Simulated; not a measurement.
# Rb2Cl2O4, PBE: a self-consistent calculation at fixed positions

Program: an electronic-structure code (development build), plane waves with its own PAW datasets. The cell is a known structure type with other elements put in, at an estimated volume. It was generated, and needn't be a real material.

## Input

Lengths are in Å, energies in eV and positions fractional. Keys for the starting density, mixing and convergence are left out.

```yaml
crystal:
  lattice:
    - [3.152808, 3.27349, 0.0]
    - [3.152808, -3.27349, 0.0]
    - [0.0, 0.0, -7.568772]
  atoms:
    - { symbol: Rb, position: [0.0, 0.0, 0.0] }
    - { symbol: Rb, position: [0.0, 0.0, 0.5] }
    - { symbol: Cl, position: [0.46861, 0.53139, 0.75] }
    - { symbol: Cl, position: [0.53139, 0.46861, 0.25] }
    - { symbol: O, position: [0.1184, 0.469, 0.75] }
    - { symbol: O, position: [0.8816, 0.531, 0.25] }
    - { symbol: O, position: [0.469, 0.1184, 0.25] }
    - { symbol: O, position: [0.531, 0.8816, 0.75] }
kpoints:
  mp_grid: { grid: [4, 4, 3], shift: [0.0, 0.0, 0.5] }
magnetization:
  spin_polarized: false
scf:
  occupations: { method: fermi_dirac }
  lower_state_search: "off"
hamiltonian:
  pseudopotentials: { kind: paw }
  xc: pbe
total_charge: 2
basis:
  ecutwfc: 420
```

## Result

- Free energy: -10966.5744 eV per cell, -1370.8218 eV per atom (its zero depends on the PAW datasets)
- Energy extrapolated to zero smearing: -10966.4561 eV per cell
- Valence electrons: 54
- k-points at the start of the run: 14
- Spin: not polarised

Electrons near each atom are the smooth valence density's integral over a sphere (radii in Å: Rb 1.40, Cl 1.28, O 0.95). The spheres may overlap, only waves up to 11 Å⁻¹ are summed, and the values aren't ionic charges.

| Atom | Electrons |
|---|---|
| Rb 1 | 7.42 |
| Rb 2 | 7.42 |
| Cl 3 | 6.94 |
| Cl 4 | 6.94 |
| O 5 | 5.57 |
| O 6 | 5.57 |
| O 7 | 5.57 |
| O 8 | 5.57 |

Long-wave Fourier components of the smooth valence density, as its integral over the cell times exp(-iG·r), in electrons:

| h k l | d, Å | Re | Im |
|---|---|---|---|
| 0 1 0 | 4.542 | 0.49 | 0.00 |
| 1 0 0 | 4.542 | 0.49 | 0.00 |
| 0 1 1 | 3.894 | -6.49 | 0.00 |
| 0 1 -1 | 3.894 | 6.49 | 0.00 |
| 1 0 1 | 3.894 | 6.49 | 0.00 |
| 1 0 -1 | 3.894 | -6.49 | 0.00 |
| 0 0 2 | 3.784 | -17.2 | 0.00 |
| 1 -1 0 | 3.273 | 5.12 | 0.00 |
| 1 1 0 | 3.153 | 0.30 | 0.00 |
| 1 -1 1 | 3.005 | -16.4 | 0.00 |
| 1 -1 -1 | 3.005 | 16.4 | 0.00 |
| 0 1 2 | 2.907 | 16.0 | 0.00 |
| 0 1 -2 | 2.907 | 16.0 | 0.00 |
| 1 0 2 | 2.907 | 16.0 | 0.00 |

This state isn't known to be the ground state.
